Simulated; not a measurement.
# MgTi3O12Ba4, r2SCAN: a self-consistent calculation at fixed positions

Program: an electronic-structure code (development build), plane waves with its own PAW datasets. The cell is a crystal's, with a point defect. It was generated, and needn't be a real material.

## Input

Lengths are in Å, energies in eV and positions fractional. Keys for the starting density, mixing and convergence are left out.

```yaml
crystal:
  lattice:
    - [3.96916099, 3.96916099, 0.0]
    - [-3.96916099, 3.96916099, 0.0]
    - [0.0, 0.0, 7.93832199]
  atoms:
    - { symbol: Mg, position: [0.0, 0.0, 0.0] }
    - { symbol: Ti, position: [0.0, 0.0, 0.5] }
    - { symbol: Ti, position: [0.5, 0.5, 0.0] }
    - { symbol: Ti, position: [0.5, 0.5, 0.5] }
    - { symbol: O, position: [0.25, 0.75, 0.0], spin: 0.1667 }
    - { symbol: O, position: [0.25, 0.75, 0.5] }
    - { symbol: O, position: [0.75, 0.25, 0.0], spin: 0.1667 }
    - { symbol: O, position: [0.75, 0.25, 0.5] }
    - { symbol: O, position: [0.25, 0.25, 0.0], spin: 0.1667 }
    - { symbol: O, position: [0.25, 0.25, 0.5] }
    - { symbol: O, position: [0.75, 0.75, 0.0], spin: 0.1667 }
    - { symbol: O, position: [0.75, 0.75, 0.5] }
    - { symbol: O, position: [0.0, 0.0, 0.25], spin: 0.1667 }
    - { symbol: O, position: [0.0, 0.0, 0.75], spin: 0.1667 }
    - { symbol: O, position: [0.5, 0.5, 0.25] }
    - { symbol: O, position: [0.5, 0.5, 0.75] }
    - { symbol: Ba, position: [0.5, 0.0, 0.25] }
    - { symbol: Ba, position: [0.5, 0.0, 0.75] }
    - { symbol: Ba, position: [0.0, 0.5, 0.25] }
    - { symbol: Ba, position: [0.0, 0.5, 0.75] }
kpoints:
  mp_grid: { grid: [3, 3, 3], shift: [0.5, 0.5, 0.0] }
magnetization:
  spin_polarized: true
scf:
  occupations: { method: fermi_dirac, width: 0.0183 }
hamiltonian:
  pseudopotentials: { kind: paw }
  xc: r2scan
basis:
  ecutwfc: 500
total_charge: -1
```

## Result

- Free energy: -40140.4523 eV per cell, -2007.0226 eV per atom (its zero depends on the PAW datasets)
- Energy extrapolated to zero smearing: -40140.4494 eV per cell
- Valence electrons: 159
- k-points at the start of the run: 6
- Spin: collinear
- Total spin moment of the cell: about 1.0 μB

Electrons near each atom are the smooth valence density's integral over a sphere (radii in Å: Mg 1.40, Ti 1.40, O 0.95, Ba 1.40). The spheres may overlap, only waves up to 11 Å⁻¹ are summed, and the values aren't ionic charges. The spin moments are the program's own, from other spheres that don't overlap.

| Atom | Electrons | Spin moment, μB |
|---|---|---|
| Mg 1 | 10.35 | 0.00 |
| Ti 2 | 11.82 | -0.01 |
| Ti 3 | 11.85 | -0.04 |
| Ti 4 | 11.80 | -0.01 |
| O 5 | 5.72 | 0.18 |
| O 6 | 5.77 | 0.02 |
| O 7 | 5.72 | 0.18 |
| O 8 | 5.77 | 0.02 |
| O 9 | 5.72 | 0.18 |
| O 10 | 5.77 | 0.02 |
| O 11 | 5.72 | 0.18 |
| O 12 | 5.77 | 0.02 |
| O 13 | 5.74 | 0.08 |
| O 14 | 5.74 | 0.08 |
| O 15 | 5.77 | 0.03 |
| O 16 | 5.77 | 0.03 |
| Ba 17 | 7.47 | 0.00 |
| Ba 18 | 7.47 | 0.00 |
| Ba 19 | 7.47 | 0.00 |
| Ba 20 | 7.47 | 0.00 |

Long-wave Fourier components of the smooth valence density, as its integral over the cell times exp(-iG·r), in electrons:

| h k l | d, Å | Re | Im |
|---|---|---|---|
| 0 0 1 | 7.938 | -1.45 | 0.00 |
| 0 1 0 | 5.613 | -1.09 | 0.00 |
| 1 0 0 | 5.613 | -1.09 | 0.00 |
| 0 1 1 | 4.583 | -0.89 | 0.00 |
| 0 1 -1 | 4.583 | -0.89 | 0.00 |
| 1 0 1 | 4.583 | -0.89 | 0.00 |
| 1 0 -1 | 4.583 | -0.89 | 0.00 |
| 0 0 2 | 3.969 | 33.5 | 0.00 |
| 1 1 0 | 3.969 | 33.6 | 0.00 |
| 1 -1 0 | 3.969 | 33.6 | 0.00 |
| 1 1 1 | 3.550 | -0.35 | 0.00 |
| 1 1 -1 | 3.550 | -0.35 | 0.00 |
| 1 -1 1 | 3.550 | -0.35 | 0.00 |
| 1 -1 -1 | 3.550 | -0.35 | 0.00 |

This state isn't known to be the ground state.
